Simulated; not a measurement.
# CuCl2Ca2O2, r2SCAN: a self-consistent calculation at fixed positions

Program: an electronic-structure code (development build), plane waves with its own PAW datasets. The cell matches entry 1550295 of the Crystallography Open Database, at 0.985 times its volume per atom.

## Input

Lengths are in Å, energies in eV and positions fractional. Keys for the starting density, mixing and convergence are left out.

```yaml
crystal:
  lattice:
    - [-1.92393076, 1.92393076, 7.4769182]
    - [1.92393076, -1.92393076, 7.4769182]
    - [1.92393076, 1.92393076, -7.4769182]
  atoms:
    - { symbol: Cu, position: [0.5, 0.5, 0.0], spin: 1.0 }
    - { symbol: Cl, position: [0.31738, 0.31738, 0.0] }
    - { symbol: Cl, position: [0.68262, 0.68262, 0.0] }
    - { symbol: Ca, position: [0.10434, 0.10434, 0.0] }
    - { symbol: Ca, position: [0.89566, 0.89566, 0.0] }
    - { symbol: O, position: [0.5, 0.0, 0.5] }
    - { symbol: O, position: [0.0, 0.5, 0.5] }
kpoints:
  mp_grid: { grid: [5, 5, 7], shift: [0.0, 0.0, 0.0] }
magnetization:
  spin_polarized: true
scf:
  occupations: { method: cold, width: 0.0328 }
hamiltonian:
  pseudopotentials: { kind: paw }
  xc: r2scan
basis:
  ecutwfc: 500
```

## Result

- Free energy: -13589.8654 eV per cell, -1941.4093 eV per atom (its zero depends on the PAW datasets)
- Energy extrapolated to zero smearing: -13589.8655 eV per cell
- Valence electrons: 65
- k-points at the start of the run: 54
- Spin: collinear, with every site's spin moment under 0.01 μB

Electrons near each atom are the smooth valence density's integral over a sphere (radii in Å: Cu 1.40, Cl 1.28, Ca 1.40, O 0.95). The spheres may overlap, only waves up to 11 Å⁻¹ are summed, and the values aren't ionic charges.

| Atom | Electrons |
|---|---|
| Cu 1 | 19.33 |
| Cl 2 | 6.28 |
| Cl 3 | 6.28 |
| Ca 4 | 8.44 |
| Ca 5 | 8.44 |
| O 6 | 5.74 |
| O 7 | 5.74 |

Long-wave Fourier components of the smooth valence density, as its integral over the cell times exp(-iG·r), in electrons:

| h k l | d, Å | Re | Im |
|---|---|---|---|
| 1 1 -1 | 7.477 | 25.8 | 0.00 |
| 2 2 -2 | 3.739 | 13.4 | 0.00 |
| 0 1 0 | 3.727 | -9.06 | 0.00 |
| 1 0 -1 | 3.727 | -9.06 | 0.00 |
| 0 1 -1 | 3.727 | -9.06 | 0.00 |
| 1 0 0 | 3.727 | -9.06 | 0.00 |
| 1 2 -2 | 3.046 | -12.0 | 0.00 |
| 1 2 -1 | 3.046 | -12.0 | 0.00 |
| 2 1 -2 | 3.046 | -12.0 | 0.00 |
| 2 1 -1 | 3.046 | -12.0 | 0.00 |
| 1 -1 0 | 2.721 | 21.7 | 0.00 |
| 0 0 1 | 2.721 | 21.7 | 0.00 |
| 0 2 -1 | 2.557 | 4.29 | 0.00 |
| 1 1 0 | 2.557 | 4.29 | 0.00 |

This state isn't known to be the ground state.
